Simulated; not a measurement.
# Sr2F2Bi2S4, PBE: a self-consistent calculation at fixed positions

Program: an electronic-structure code (development build), plane waves with its own PAW datasets. The cell matches entry 4336114 of the Crystallography Open Database, at 1.020 times its volume per atom.

## Input

Lengths are in Å, energies in eV and positions fractional. Keys for the starting density, mixing and convergence are left out.

```yaml
crystal:
  lattice:
    - [4.10571, 0.0, 0.0]
    - [0.0, 4.10571, 0.0]
    - [0.0, 0.0, 13.904457]
  atoms:
    - { symbol: Sr, position: [0.25, 0.25, 0.1025] }
    - { symbol: Sr, position: [0.75, 0.75, 0.8975] }
    - { symbol: F, position: [0.75, 0.25, 0.0] }
    - { symbol: F, position: [0.25, 0.75, 0.0] }
    - { symbol: Bi, position: [0.25, 0.25, 0.6286] }
    - { symbol: Bi, position: [0.75, 0.75, 0.3714] }
    - { symbol: S, position: [0.25, 0.25, 0.379] }
    - { symbol: S, position: [0.75, 0.75, 0.621] }
    - { symbol: S, position: [0.25, 0.25, 0.811] }
    - { symbol: S, position: [0.75, 0.75, 0.189] }
kpoints:
  mp_grid: { grid: [5, 5, 2], shift: [0.5, 0.5, 0.0] }
magnetization:
  spin_polarized: false
scf:
  occupations: { method: fermi_dirac }
  lower_state_search: "off"
hamiltonian:
  pseudopotentials: { kind: paw }
  xc: pbe
basis:
  ecutwfc: 420
```

## Result

- Free energy: -37118.8122 eV per cell, -3711.8812 eV per atom (its zero depends on the PAW datasets)
- Energy extrapolated to zero smearing: -37118.8116 eV per cell
- Valence electrons: 88
- k-points at the start of the run: 12
- Spin: not polarised

Electrons near each atom are the smooth valence density's integral over a sphere (radii in Å: Sr 1.40, F 0.96, Bi 1.40, S 1.32). The spheres may overlap, only waves up to 11 Å⁻¹ are summed, and the values aren't ionic charges.

| Atom | Electrons |
|---|---|
| Sr 1 | 8.02 |
| Sr 2 | 8.02 |
| F 3 | 6.72 |
| F 4 | 6.72 |
| Bi 5 | 12.62 |
| Bi 6 | 12.62 |
| S 7 | 5.21 |
| S 8 | 5.21 |
| S 9 | 5.32 |
| S 10 | 5.32 |

Long-wave Fourier components of the smooth valence density, as its integral over the cell times exp(-iG·r), in electrons:

| h k l | d, Å | Re | Im |
|---|---|---|---|
| 0 0 1 | 13.905 | 5.15 | 0.00 |
| 0 0 2 | 6.952 | 9.89 | 0.00 |
| 0 0 3 | 4.635 | 21.9 | 0.00 |
| 0 1 1 | 3.938 | 8.90 | 0.00 |
| 0 1 -1 | 3.938 | -8.90 | 0.00 |
| 1 0 1 | 3.938 | 8.90 | 0.00 |
| 1 0 -1 | 3.938 | -8.90 | 0.00 |
| 0 1 2 | 3.535 | -17.4 | 0.00 |
| 0 1 -2 | 3.535 | 17.4 | 0.00 |
| 1 0 2 | 3.535 | -17.4 | 0.00 |
| 1 0 -2 | 3.535 | 17.4 | 0.00 |
| 0 0 4 | 3.476 | -21.2 | 0.00 |
| 0 1 3 | 3.073 | -4.88 | 0.00 |
| 0 1 -3 | 3.073 | 4.88 | 0.00 |

This state isn't known to be the ground state.
